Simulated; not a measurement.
# Cs4Al2Li2S8, r2SCAN: a self-consistent calculation at fixed positions

Program: an electronic-structure code (development build), plane waves with its own PAW datasets. The cell is a slab in vacuum. It was generated, and needn't be a real material.

## Input

Lengths are in Å, energies in eV and positions fractional. Keys for the starting density, mixing and convergence are left out.

```yaml
crystal:
  lattice:
    - [7.401891, 0.0, 0.0]
    - [-2.372868, 5.619288, 0.0]
    - [0.0, 0.0, 26.94322376]
  atoms:
    - { symbol: Cs, position: [0.250926, 0.244476, 0.45245444] }
    - { symbol: Cs, position: [0.216623, 0.775362, 0.31547821] }
    - { symbol: Cs, position: [0.74633, 0.292811, 0.55481809] }
    - { symbol: Cs, position: [0.726261, 0.757701, 0.68452179] }
    - { symbol: Al, position: [0.22393, 0.261782, 0.6105294] }
    - { symbol: Al, position: [0.738153, 0.260702, 0.38370759] }
    - { symbol: Li, position: [0.213858, 0.741933, 0.61552134] }
    - { symbol: Li, position: [0.749357, 0.727118, 0.38687114] }
    - { symbol: S, position: [0.4008, 0.13715, 0.65942131] }
    - { symbol: S, position: [0.057545, 0.384005, 0.66591437] }
    - { symbol: S, position: [0.037793, 0.921631, 0.56963727] }
    - { symbol: S, position: [0.427909, 0.568087, 0.57578256] }
    - { symbol: S, position: [0.55035, 0.416749, 0.34866705] }
    - { symbol: S, position: [0.930818, 0.1242, 0.3407055] }
    - { symbol: S, position: [0.915817, 0.571762, 0.43296126] }
    - { symbol: S, position: [0.559137, 0.939361, 0.43030493] }
kpoints:
  mp_grid: { grid: [3, 3, 1], shift: [0.0, 0.5, 0.0] }
magnetization:
  spin_polarized: false
scf:
  occupations: { method: fermi_dirac }
  lower_state_search: "off"
hamiltonian:
  pseudopotentials: { kind: paw }
  xc: r2scan
efield:
  axis: 3
  dipole_correction: true
basis:
  ecutwfc: 500
```

## Result

- Free energy: -31497.1628 eV per cell, -1968.5727 eV per atom (its zero depends on the PAW datasets)
- Energy extrapolated to zero smearing: -31496.8415 eV per cell
- Valence electrons: 96
- k-points at the start of the run: 5
- Spin: not polarised

Electrons near each atom are the smooth valence density's integral over a sphere (radii in Å: Cs 1.40, Al 1.40, Li 1.40, S 1.32). The spheres may overlap, only waves up to 11 Å⁻¹ are summed, and the values aren't ionic charges.

| Atom | Electrons |
|---|---|
| Cs 1 | 6.68 |
| Cs 2 | 6.67 |
| Cs 3 | 6.68 |
| Cs 4 | 6.67 |
| Al 5 | 2.80 |
| Al 6 | 2.63 |
| Li 7 | 2.88 |
| Li 8 | 3.23 |
| S 9 | 5.24 |
| S 10 | 5.25 |
| S 11 | 5.27 |
| S 12 | 5.35 |
| S 13 | 5.34 |
| S 14 | 5.24 |
| S 15 | 5.27 |
| S 16 | 5.21 |

Long-wave Fourier components of the smooth valence density, as its integral over the cell times exp(-iG·r), in electrons:

| h k l | d, Å | Re | Im |
|---|---|---|---|
| 0 0 1 | 26.943 | -67.2 | 0.93 |
| 0 0 2 | 13.472 | 8.72 | -0.52 |
| 0 0 3 | 8.981 | 28.2 | -0.67 |
| 1 0 0 | 6.819 | 1.44 | 0.12 |
| 0 0 4 | 6.736 | -24.0 | 1.01 |
| 1 0 1 | 6.611 | -0.29 | -1.13 |
| 1 0 -1 | 6.611 | -0.79 | 0.11 |
| 1 0 2 | 6.084 | -5.84 | 0.63 |
| 1 0 -2 | 6.084 | 4.11 | 1.50 |
| 0 1 0 | 5.619 | -2.16 | -3.28 |
| 1 -1 0 | 5.516 | 3.39 | -3.42 |
| 0 1 1 | 5.501 | 2.85 | 3.63 |
| 0 1 -1 | 5.501 | 1.27 | 6.36 |
| 1 0 3 | 5.431 | 9.53 | 1.49 |

This state isn't known to be the ground state.
